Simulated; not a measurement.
# Cl6SiBa, BLYP with spin-orbit coupling: a self-consistent calculation at fixed positions

Program: an electronic-structure code (development build), plane waves with its own PAW datasets. The cell is a known structure type with other elements put in, then strained and with its atoms displaced. It was generated, and needn't be a real material.

## Input

Lengths are in Å, energies in eV and positions fractional. Keys for the starting density, mixing and convergence are left out.

```yaml
crystal:
  lattice:
    - [4.540634, 2.545972, 2.844133]
    - [-4.572373, 2.597376, 2.847301]
    - [0.028648, -5.126885, 2.831117]
  atoms:
    - { symbol: Cl, position: [0.24399, 0.895239, 0.22145] }
    - { symbol: Cl, position: [0.266954, 0.234187, 0.909437] }
    - { symbol: Cl, position: [0.913898, 0.252958, 0.255954] }
    - { symbol: Cl, position: [0.768866, 0.101836, 0.723284] }
    - { symbol: Cl, position: [0.091476, 0.761993, 0.742197] }
    - { symbol: Cl, position: [0.750217, 0.746225, 0.061735] }
    - { symbol: Si, position: [0.02784, 0.002966, 0.012053] }
    - { symbol: Ba, position: [0.48951, 0.432584, 0.473483] }
kpoints:
  mp_grid: { grid: [3, 3, 3], shift: [0.0, 0.0, 0.0] }
magnetization:
  noncollinear: true
  spin_orbit: true
scf:
  occupations: { method: fermi_dirac }
hamiltonian:
  pseudopotentials: { kind: paw_fr }
  xc: blyp
basis:
  ecutwfc: 420
```

## Result

- Free energy: -13130.0018 eV per cell, -1641.2502 eV per atom (its zero depends on the PAW datasets)
- Energy extrapolated to zero smearing: -13130.0018 eV per cell
- Valence electrons: 56
- k-points at the start of the run: 14
- Spin: spinor wavefunctions, with every site's spin moment under 0.01 μB

Electrons near each atom are the smooth valence density's integral over a sphere (radii in Å: Cl 1.28, Si 1.40, Ba 1.40). The spheres may overlap, only waves up to 11 Å⁻¹ are summed, and the values aren't ionic charges.

| Atom | Electrons |
|---|---|
| Cl 1 | 6.50 |
| Cl 2 | 6.42 |
| Cl 3 | 6.33 |
| Cl 4 | 6.29 |
| Cl 5 | 6.39 |
| Cl 6 | 6.34 |
| Si 7 | 4.98 |
| Ba 8 | 7.25 |

Long-wave Fourier components of the smooth valence density, as its integral over the cell times exp(-iG·r), in electrons:

| h k l | d, Å | Re | Im |
|---|---|---|---|
| 0 1 0 | 5.794 | 6.52 | -2.80 |
| 1 0 0 | 5.759 | 6.01 | -0.96 |
| 0 0 1 | 5.702 | 5.75 | -0.27 |
| 1 -1 0 | 4.556 | 6.76 | -3.44 |
| 0 1 -1 | 4.494 | 7.25 | 2.18 |
| 1 0 -1 | 4.450 | 6.63 | -2.07 |
| 1 0 1 | 3.744 | 5.19 | -0.46 |
| 0 1 1 | 3.738 | 6.06 | 4.58 |
| 1 1 0 | 3.734 | 7.46 | 1.40 |
| 1 -1 1 | 3.573 | 5.28 | -0.50 |
| 1 -1 -1 | 3.546 | 4.38 | -1.01 |
| 1 1 -1 | 3.513 | 2.76 | -2.83 |
| 0 2 0 | 2.897 | -8.49 | 2.30 |
| 2 0 0 | 2.880 | -6.29 | 1.18 |

This state isn't known to be the ground state.
